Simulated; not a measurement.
# Os4Zr2, PBE: a self-consistent calculation at fixed positions

Program: an electronic-structure code (development build), plane waves with its own PAW datasets. The cell is a known structure type with other elements put in, then strained and with its atoms displaced. It was generated, and needn't be a real material.

## Input

Lengths are in Å, energies in eV and positions fractional. Keys for the starting density, mixing and convergence are left out.

```yaml
crystal:
  lattice:
    - [0.029747, 3.677267, 3.677876]
    - [3.608556, 0.104451, 3.603171]
    - [3.716188, 3.710195, -0.003181]
  atoms:
    - { symbol: Os, position: [0.643212, 0.606915, 0.635525] }
    - { symbol: Os, position: [0.13508, 0.635617, 0.631081] }
    - { symbol: Os, position: [0.627613, 0.625383, 0.125453] }
    - { symbol: Os, position: [0.629305, 0.137125, 0.636542] }
    - { symbol: Zr, position: [0.981066, 0.01157, 0.014894] }
    - { symbol: Zr, position: [0.236992, 0.289519, 0.246695] }
kpoints:
  mp_grid: { grid: [4, 5, 4], shift: [0.0, 0.5, 0.0] }
magnetization:
  spin_polarized: false
scf:
  occupations: { method: fermi_dirac, width: 0.0108 }
hamiltonian:
  pseudopotentials: { kind: paw }
  xc: pbe
basis:
  ecutwfc: 420
```

## Result

- Free energy: -53907.2680 eV per cell, -8984.5447 eV per atom (its zero depends on the PAW datasets)
- Energy extrapolated to zero smearing: -53907.2674 eV per cell
- Valence electrons: 88
- k-points at the start of the run: 42
- Spin: not polarised

Electrons near each atom are the smooth valence density's integral over a sphere (radii in Å: Os 1.40, Zr 1.40). The spheres may overlap, only waves up to 11 Å⁻¹ are summed, and the values aren't ionic charges.

| Atom | Electrons |
|---|---|
| Os 1 | 15.31 |
| Os 2 | 15.28 |
| Os 3 | 15.27 |
| Os 4 | 15.36 |
| Zr 5 | 10.17 |
| Zr 6 | 10.17 |

Long-wave Fourier components of the smooth valence density, as its integral over the cell times exp(-iG·r), in electrons:

| h k l | d, Å | Re | Im |
|---|---|---|---|
| 0 0 1 | 4.262 | -6.99 | 9.29 |
| 1 1 1 | 4.257 | -9.72 | -6.37 |
| 1 0 0 | 4.211 | -7.14 | 10.4 |
| 0 1 0 | 4.097 | -11.5 | 7.12 |
| 0 1 1 | 3.645 | 1.13 | 0.38 |
| 1 1 0 | 3.641 | 2.40 | 1.36 |
| 1 0 1 | 3.639 | -1.68 | -0.36 |
| 1 1 2 | 2.626 | 9.44 | -3.63 |
| 1 0 -1 | 2.605 | 9.63 | 1.65 |
| 2 1 1 | 2.600 | 9.89 | 1.39 |
| 0 1 -1 | 2.548 | 9.13 | -0.01 |
| 1 2 1 | 2.548 | 9.07 | -2.81 |
| 1 -1 0 | 2.528 | 8.79 | 0.26 |
| 0 1 2 | 2.230 | 13.0 | 11.8 |

This state isn't known to be the ground state.
